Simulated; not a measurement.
# Bi4MnS7, r2SCAN: a self-consistent calculation at fixed positions

Program: an electronic-structure code (development build), plane waves with its own PAW datasets. The cell is strained, with displaced atoms. It was generated, and needn't be a real material.

## Input

Lengths are in Å, energies in eV and positions fractional. Keys for the starting density, mixing and convergence are left out.

```yaml
crystal:
  lattice:
    - [0.000481, 3.948875, 0.000518]
    - [6.418727, -1.973656, -0.000446]
    - [2.995309, -0.001127, -11.375684]
  atoms:
    - { symbol: Bi, position: [0.108888, 0.277255, 0.066192] }
    - { symbol: Bi, position: [0.814961, 0.708399, 0.947342] }
    - { symbol: Bi, position: [0.388856, 0.648083, 0.312504] }
    - { symbol: Bi, position: [0.703294, 0.343899, 0.680148] }
    - { symbol: Mn, position: [0.029017, 0.9591, 0.513953] }
    - { symbol: S, position: [0.956023, 0.919182, 0.284949] }
    - { symbol: S, position: [0.037043, 0.085209, 0.690943] }
    - { symbol: S, position: [0.253795, 0.504007, 0.861385] }
    - { symbol: S, position: [0.705714, 0.47702, 0.153314] }
    - { symbol: S, position: [0.336793, 0.700371, 0.530587] }
    - { symbol: S, position: [0.629245, 0.316399, 0.446412] }
    - { symbol: S, position: [0.529176, 0.993142, 0.991464] }
kpoints:
  mp_grid: { grid: [5, 3, 2], shift: [0.0, 0.0, 0.5] }
magnetization:
  spin_polarized: false
scf:
  occupations: { method: fermi_dirac }
  lower_state_search: "off"
hamiltonian:
  pseudopotentials: { kind: paw }
  xc: r2scan
basis:
  ecutwfc: 500
```

## Result

- Free energy: -59889.5882 eV per cell, -4990.7990 eV per atom (its zero depends on the PAW datasets)
- Energy extrapolated to zero smearing: -59889.4713 eV per cell
- Valence electrons: 117
- k-points at the start of the run: 15
- Spin: not polarised

Electrons near each atom are the smooth valence density's integral over a sphere (radii in Å: Bi 1.40, Mn 1.40, S 1.32). The spheres may overlap, only waves up to 11 Å⁻¹ are summed, and the values aren't ionic charges.

| Atom | Electrons |
|---|---|
| Bi 1 | 12.76 |
| Bi 2 | 12.79 |
| Bi 3 | 12.76 |
| Bi 4 | 12.68 |
| Mn 5 | 14.02 |
| S 6 | 5.39 |
| S 7 | 5.40 |
| S 8 | 5.42 |
| S 9 | 5.42 |
| S 10 | 5.28 |
| S 11 | 5.19 |
| S 12 | 5.28 |

Long-wave Fourier components of the smooth valence density, as its integral over the cell times exp(-iG·r), in electrons:

| h k l | d, Å | Re | Im |
|---|---|---|---|
| 0 0 1 | 11.376 | -1.31 | -1.18 |
| 0 1 0 | 6.207 | -6.32 | 2.55 |
| 0 1 1 | 6.147 | -1.20 | -0.58 |
| 0 0 2 | 5.688 | 17.2 | -3.75 |
| 0 1 -1 | 4.945 | -21.6 | -4.62 |
| 0 1 2 | 4.854 | -11.8 | 0.90 |
| 0 0 3 | 3.792 | 12.7 | 4.96 |
| 1 0 0 | 3.763 | 10.6 | 3.76 |
| 1 -1 0 | 3.763 | 16.2 | 0.09 |
| 0 1 -2 | 3.745 | 36.3 | 7.44 |
| 0 1 3 | 3.679 | -35.7 | 0.46 |
| 1 0 1 | 3.658 | -9.39 | 8.52 |
| 1 -1 -1 | 3.658 | -10.1 | 11.8 |
| 1 0 -1 | 3.494 | 10.7 | 0.00 |

This state isn't known to be the ground state.
